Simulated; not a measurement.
# Cl5FeGe, PBE with spin-orbit coupling: a self-consistent calculation at fixed positions

Program: an electronic-structure code (development build), plane waves with its own PAW datasets. The cell is a crystal's, with a point defect. It was generated, and needn't be a real material.

## Input

Lengths are in Å, energies in eV and positions fractional. Keys for the starting density, mixing and convergence are left out.

```yaml
crystal:
  lattice:
    - [6.543774, -0.096164, -0.047466]
    - [-3.355168, 5.595699, 0.016077]
    - [-3.341868, 1.889424, 5.796143]
  atoms:
    - { symbol: Cl, position: [0.394354, 0.969509, 0.232566] }
    - { symbol: Cl, position: [0.003075, 0.153343, 0.261284] }
    - { symbol: Cl, position: [0.820406, 0.61685, 0.235612] }
    - { symbol: Cl, position: [0.982025, 0.810345, 0.741065] }
    - { symbol: Cl, position: [0.224002, 0.46167, 0.727824] }
    - { symbol: Fe, position: [0.515381, 0.540675, 0.493027], spin: 4, spin_axis: [0.0088, 0.15581, -0.98775] }
    - { symbol: Ge, position: [0.003875, 0.987328, 0.99639] }
kpoints:
  mp_grid: { grid: [4, 4, 3], shift: [0.0, 0.0, 0.5] }
magnetization:
  noncollinear: true
  spin_orbit: true
scf:
  occupations: { method: fermi_dirac, width: 0.0436 }
hamiltonian:
  pseudopotentials: { kind: paw_fr }
  xc: pbe
basis:
  ecutwfc: 420
```

## Result

- Free energy: -14174.9849 eV per cell, -2024.9978 eV per atom (its zero depends on the PAW datasets)
- Energy extrapolated to zero smearing: -14174.9605 eV per cell
- Valence electrons: 65
- k-points at the start of the run: 48
- Spin: spinor wavefunctions
- Total spin moment of the cell: about (-0.8, -0.4, -3.3) μB

Electrons near each atom are the smooth valence density's integral over a sphere (radii in Å: Cl 1.28, Fe 1.40, Ge 1.40). The spheres may overlap, only waves up to 11 Å⁻¹ are summed, and the values aren't ionic charges. The spin moments are the program's own, under a smooth weight round each atom that overlaps its neighbours', so an atom can show some of a neighbour's spin and they needn't add up to the total.

| Atom | Electrons | Spin moment (x, y, z), μB |
|---|---|---|
| Cl 1 | 6.19 | 0.00, 0.00, -0.01 |
| Cl 2 | 6.11 | 0.01, 0.01, 0.05 |
| Cl 3 | 6.19 | 0.01, 0.00, 0.03 |
| Cl 4 | 6.12 | 0.01, 0.00, 0.02 |
| Cl 5 | 6.08 | 0.00, 0.00, 0.01 |
| Fe 6 | 14.50 | -0.73, -0.38, -3.20 |
| Ge 7 | 12.74 | 0.02, 0.01, 0.08 |

Long-wave Fourier components of the smooth valence density, as its integral over the cell times exp(-iG·r), in electrons:

| h k l | d, Å | Re | Im |
|---|---|---|---|
| 0 0 1 | 5.774 | -2.23 | -6.23 |
| 1 -1 -1 | 5.440 | 1.26 | -8.01 |
| 0 1 0 | 5.286 | -0.40 | 8.56 |
| 1 0 0 | 5.275 | 8.35 | -2.47 |
| 1 -1 0 | 4.742 | 27.6 | -1.55 |
| 1 0 -1 | 4.710 | 17.5 | -4.26 |
| 0 1 1 | 4.664 | 21.5 | -8.52 |
| 1 -1 -2 | 3.469 | 20.6 | 0.81 |
| 0 1 -1 | 3.418 | 24.6 | 3.26 |
| 1 0 1 | 3.394 | 25.8 | 2.11 |
| 2 -1 -1 | 3.271 | 12.4 | 0.76 |
| 1 -2 -1 | 3.260 | 9.17 | -1.78 |
| 1 1 0 | 3.178 | 16.2 | -3.87 |
| 1 0 -2 | 2.959 | -7.04 | 3.06 |

This state isn't known to be the ground state.
